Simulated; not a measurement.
# Sm4In2, PBE: a self-consistent calculation at fixed positions

Program: an electronic-structure code (development build), plane waves with its own PAW datasets. The cell is strained, with displaced atoms. It was generated, and needn't be a real material.

## Input

Lengths are in Å, energies in eV and positions fractional. Keys for the starting density, mixing and convergence are left out.

```yaml
crystal:
  lattice:
    - [2.721316, 4.6341, 0.039197]
    - [-2.658435, 4.597795, 0.05073]
    - [-0.014391, 0.06479, 6.495452]
  atoms:
    - { symbol: Sm, position: [0.357006, 0.351537, 0.728986] }
    - { symbol: Sm, position: [0.677644, 0.651832, 0.218441] }
    - { symbol: In, position: [0.320175, 0.325512, 0.246163] }
    - { symbol: In, position: [0.665298, 0.659602, 0.76573] }
    - { symbol: Sm, position: [0.970897, 0.01327, 0.005764] }
    - { symbol: Sm, position: [0.034349, 0.985895, 0.503646] }
kpoints:
  mp_grid: { grid: [4, 4, 3], shift: [0.0, 0.0, 0.5] }
magnetization:
  spin_polarized: false
scf:
  occupations: { method: fermi_dirac }
  lower_state_search: "off"
hamiltonian:
  pseudopotentials: { kind: paw }
  xc: pbe
basis:
  ecutwfc: 420
```

## Result

- Free energy: -44157.7708 eV per cell, -7359.6285 eV per atom (its zero depends on the PAW datasets)
- Energy extrapolated to zero smearing: -44156.3546 eV per cell
- Valence electrons: 90
- k-points at the start of the run: 26
- Spin: not polarised

Electrons near each atom are the smooth valence density's integral over a sphere (radii in Å: Sm 1.40, In 1.40). The spheres may overlap, only waves up to 11 Å⁻¹ are summed, and the values aren't ionic charges.

| Atom | Electrons |
|---|---|
| Sm 1 | 13.82 |
| Sm 2 | 13.82 |
| In 3 | 11.63 |
| In 4 | 11.66 |
| Sm 5 | 13.81 |
| Sm 6 | 13.79 |

Long-wave Fourier components of the smooth valence density, as its integral over the cell times exp(-iG·r), in electrons:

| h k l | d, Å | Re | Im |
|---|---|---|---|
| 0 0 1 | 6.495 | 2.31 | -0.09 |
| 1 0 0 | 4.675 | 1.23 | 0.59 |
| 0 1 0 | 4.620 | -0.38 | -0.26 |
| 1 1 0 | 4.615 | 4.15 | -0.27 |
| 1 0 1 | 3.805 | 1.01 | 4.89 |
| 1 1 1 | 3.797 | -4.98 | 2.18 |
| 0 1 1 | 3.790 | 0.05 | 0.44 |
| 1 0 -1 | 3.784 | -2.05 | 10.6 |
| 0 1 -1 | 3.740 | -1.93 | 2.63 |
| 1 1 -1 | 3.727 | 2.62 | -4.94 |
| 0 0 2 | 3.247 | -15.1 | -5.88 |
| 1 -1 0 | 2.690 | 43.7 | -1.81 |
| 2 1 0 | 2.687 | 42.8 | -2.00 |
| 1 1 2 | 2.681 | 28.3 | -0.01 |

This state isn't known to be the ground state.
